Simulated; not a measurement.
# SnMnCo2, PBE: a self-consistent calculation at fixed positions

Program: an electronic-structure code (development build), plane waves with its own PAW datasets. The cell matches entry 1525316 of the Crystallography Open Database, at 0.990 times its volume per atom.

## Input

Lengths are in Å, energies in eV and positions fractional. Keys for the starting density, mixing and convergence are left out.

```yaml
crystal:
  lattice:
    - [0.0, 2.994607, 2.994607]
    - [2.994607, 0.0, 2.994607]
    - [2.994607, 2.994607, 0.0]
  atoms:
    - { symbol: Sn, position: [0.5, 0.5, 0.5] }
    - { symbol: Mn, position: [0.0, 0.0, 0.0] }
    - { symbol: Co, position: [0.25, 0.25, 0.25] }
    - { symbol: Co, position: [0.75, 0.75, 0.75] }
kpoints:
  mp_grid: { grid: [5, 5, 5], shift: [0.0, 0.0, 0.0] }
magnetization:
  spin_polarized: false
scf:
  occupations: { method: fermi_dirac }
  lower_state_search: "off"
hamiltonian:
  pseudopotentials: { kind: paw }
  xc: pbe
basis:
  ecutwfc: 420
```

## Result

- Free energy: -20174.1066 eV per cell, -5043.5267 eV per atom (its zero depends on the PAW datasets)
- Energy extrapolated to zero smearing: -20173.8941 eV per cell
- Valence electrons: 63
- k-points at the start of the run: 10
- Spin: not polarised

Electrons near each atom are the smooth valence density's integral over a sphere (radii in Å: Sn 1.40, Mn 1.40, Co 1.39). The spheres may overlap, only waves up to 11 Å⁻¹ are summed, and the values aren't ionic charges.

| Atom | Electrons |
|---|---|
| Sn 1 | 12.67 |
| Mn 2 | 14.64 |
| Co 3 | 16.89 |
| Co 4 | 16.89 |

Long-wave Fourier components of the smooth valence density, as its integral over the cell times exp(-iG·r), in electrons:

| h k l | d, Å | Re | Im |
|---|---|---|---|
| 0 1 0 | 3.458 | 2.16 | 0.00 |
| 1 0 0 | 3.458 | 2.16 | 0.00 |
| 0 0 1 | 3.458 | 2.16 | 0.00 |
| 1 1 1 | 3.458 | 2.16 | 0.00 |
| 0 1 1 | 2.995 | -6.71 | 0.00 |
| 1 0 1 | 2.995 | -6.71 | 0.00 |
| 1 1 0 | 2.995 | -6.71 | 0.00 |
| 0 1 -1 | 2.118 | 33.6 | 0.00 |
| 1 0 -1 | 2.118 | 33.6 | 0.00 |
| 1 1 2 | 2.118 | 33.6 | 0.00 |
| 1 2 1 | 2.118 | 33.6 | 0.00 |
| 1 -1 0 | 2.118 | 33.6 | 0.00 |
| 2 1 1 | 2.118 | 33.6 | 0.00 |
| 0 2 1 | 1.806 | 2.15 | 0.00 |

This state isn't known to be the ground state.
